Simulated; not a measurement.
# Cu4S2O10, PBE: a self-consistent calculation at fixed positions

Program: an electronic-structure code (development build), plane waves with its own PAW datasets. The cell is a slab in vacuum. It was generated, and needn't be a real material.

## Input

Lengths are in Å, energies in eV and positions fractional. Keys for the starting density, mixing and convergence are left out.

```yaml
crystal:
  lattice:
    - [7.199051, 0.0, 0.0]
    - [0.985999, -5.557574, 0.0]
    - [0.0, 0.0, 22.90774486]
  atoms:
    - { symbol: Cu, position: [0.825641, 0.277144, 0.51129717] }
    - { symbol: Cu, position: [0.98639, 0.513215, 0.41922893] }
    - { symbol: Cu, position: [0.48757, 0.467748, 0.58245686] }
    - { symbol: Cu, position: [0.143699, 0.016575, 0.44467777] }
    - { symbol: S, position: [0.568234, 0.771416, 0.47114198] }
    - { symbol: S, position: [0.066944, 0.773194, 0.5523072] }
    - { symbol: O, position: [0.588439, 0.955248, 0.50249795] }
    - { symbol: O, position: [0.038173, 0.577576, 0.52098088] }
    - { symbol: O, position: [0.230037, 0.73114, 0.58726183] }
    - { symbol: O, position: [0.405641, 0.764275, 0.4486308] }
    - { symbol: O, position: [0.920674, 0.250172, 0.44537927] }
    - { symbol: O, position: [0.72843, 0.252984, 0.59361301] }
    - { symbol: O, position: [0.576487, 0.541049, 0.50511667] }
    - { symbol: O, position: [0.238587, 0.341917, 0.40638699] }
    - { symbol: O, position: [0.029109, 0.026395, 0.53168503] }
    - { symbol: O, position: [0.723241, 0.761566, 0.42675749] }
kpoints:
  mp_grid: { grid: [3, 3, 1], shift: [0.5, 0.0, 0.0] }
magnetization:
  spin_polarized: false
scf:
  occupations: { method: fermi_dirac }
hamiltonian:
  pseudopotentials: { kind: paw }
  xc: pbe
basis:
  ecutwfc: 420
efield:
  axis: 3
  dipole_correction: true
```

## Result

- Free energy: -33956.3531 eV per cell, -2122.2721 eV per atom (its zero depends on the PAW datasets)
- Energy extrapolated to zero smearing: -33956.1317 eV per cell
- Valence electrons: 148
- k-points at the start of the run: 5
- Spin: not polarised

Electrons near each atom are the smooth valence density's integral over a sphere (radii in Å: Cu 1.40, S 1.32, O 0.95). The spheres may overlap, only waves up to 11 Å⁻¹ are summed, and the values aren't ionic charges.

| Atom | Electrons |
|---|---|
| Cu 1 | 19.46 |
| Cu 2 | 18.92 |
| Cu 3 | 18.40 |
| Cu 4 | 18.44 |
| S 5 | 12.16 |
| S 6 | 9.75 |
| O 7 | 6.24 |
| O 8 | 6.03 |
| O 9 | 5.98 |
| O 10 | 6.26 |
| O 11 | 5.81 |
| O 12 | 5.43 |
| O 13 | 5.94 |
| O 14 | 5.36 |
| O 15 | 5.92 |
| O 16 | 5.89 |

Long-wave Fourier components of the smooth valence density, as its integral over the cell times exp(-iG·r), in electrons:

| h k l | d, Å | Re | Im |
|---|---|---|---|
| 0 0 1 | 22.908 | -136 | -5.31 |
| 0 0 2 | 11.454 | 104 | 10.0 |
| 0 0 3 | 7.636 | -61.0 | -13.5 |
| 1 0 0 | 7.088 | 19.8 | 4.96 |
| 1 0 1 | 6.772 | -23.1 | -22.7 |
| 1 0 -1 | 6.772 | -14.6 | 10.6 |
| 1 0 2 | 6.027 | 23.6 | 37.3 |
| 1 0 -2 | 6.027 | 8.48 | -19.3 |
| 0 0 4 | 5.727 | 17.8 | 15.1 |
| 0 1 0 | 5.558 | -20.9 | -6.97 |
| 0 1 1 | 5.401 | 19.1 | 1.92 |
| 0 1 -1 | 5.401 | 14.9 | 11.1 |
| 1 0 3 | 5.195 | -21.1 | -44.7 |
| 1 0 -3 | 5.195 | -2.47 | 18.7 |

This state isn't known to be the ground state.
